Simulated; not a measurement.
# Ir2Eu3Ga6, r2SCAN: a self-consistent calculation at fixed positions

Program: an electronic-structure code (development build), plane waves with its own PAW datasets. The cell is a crystal's, with a point defect. It was generated, and needn't be a real material.

## Input

Lengths are in Å, energies in eV and positions fractional. Keys for the starting density, mixing and convergence are left out.

```yaml
crystal:
  lattice:
    - [5.647795, -0.192266, 0.091183]
    - [-2.990405, 5.306882, -0.034971]
    - [0.139558, 0.018771, 9.00274]
  atoms:
    - { symbol: Ir, position: [0.99477, 0.018072, 0.002614] }
    - { symbol: Ir, position: [0.027735, 0.003373, 0.483444] }
    - { symbol: Eu, position: [0.272217, 0.617297, 0.083262] }
    - { symbol: Eu, position: [0.660294, 0.302573, 0.942435] }
    - { symbol: Eu, position: [0.251539, 0.707271, 0.437736] }
    - { symbol: Ga, position: [0.294096, 0.187265, 0.216066] }
    - { symbol: Ga, position: [0.170858, 0.365967, 0.778312] }
    - { symbol: Ga, position: [0.863596, 0.136851, 0.263618] }
    - { symbol: Ga, position: [0.666655, 0.814997, 0.743636] }
    - { symbol: Ga, position: [0.847623, 0.668937, 0.300956] }
    - { symbol: Ga, position: [0.210293, 0.902951, 0.744729] }
kpoints:
  mp_grid: { grid: [4, 4, 2], shift: [0.5, 0.0, 0.5] }
magnetization:
  spin_polarized: false
scf:
  occupations: { method: cold, width: 0.1135 }
hamiltonian:
  pseudopotentials: { kind: paw }
  xc: r2scan
basis:
  ecutwfc: 500
```

## Result

- Free energy: -72959.4005 eV per cell, -6632.6728 eV per atom (its zero depends on the PAW datasets)
- Energy extrapolated to zero smearing: -72959.3967 eV per cell
- Valence electrons: 163
- k-points at the start of the run: 16
- Spin: not polarised

Electrons near each atom are the smooth valence density's integral over a sphere (radii in Å: Ir 1.40, Eu 1.40, Ga 1.40). The spheres may overlap, only waves up to 11 Å⁻¹ are summed, and the values aren't ionic charges.

| Atom | Electrons |
|---|---|
| Ir 1 | 15.88 |
| Ir 2 | 15.94 |
| Eu 3 | 14.77 |
| Eu 4 | 14.70 |
| Eu 5 | 14.82 |
| Ga 6 | 12.26 |
| Ga 7 | 11.92 |
| Ga 8 | 12.18 |
| Ga 9 | 11.83 |
| Ga 10 | 12.17 |
| Ga 11 | 11.90 |

Long-wave Fourier components of the smooth valence density, as its integral over the cell times exp(-iG·r), in electrons:

| h k l | d, Å | Re | Im |
|---|---|---|---|
| 0 0 1 | 8.999 | 12.7 | -9.45 |
| 0 1 0 | 5.202 | 22.7 | 6.68 |
| 1 -1 0 | 5.099 | 17.5 | 7.22 |
| 1 0 0 | 4.824 | 31.4 | -21.1 |
| 0 1 1 | 4.515 | -12.8 | -19.9 |
| 0 0 2 | 4.500 | -9.71 | 14.7 |
| 0 1 -1 | 4.493 | -4.57 | -25.7 |
| 1 -1 1 | 4.487 | -5.22 | 2.15 |
| 1 -1 -1 | 4.388 | 2.75 | 4.40 |
| 1 0 1 | 4.306 | -7.50 | -4.77 |
| 1 0 -1 | 4.200 | -11.2 | 16.4 |
| 1 -1 2 | 3.418 | 1.91 | -8.62 |
| 0 1 2 | 3.413 | 3.78 | 0.92 |
| 0 1 -2 | 3.394 | 0.49 | 4.55 |

This state isn't known to be the ground state.
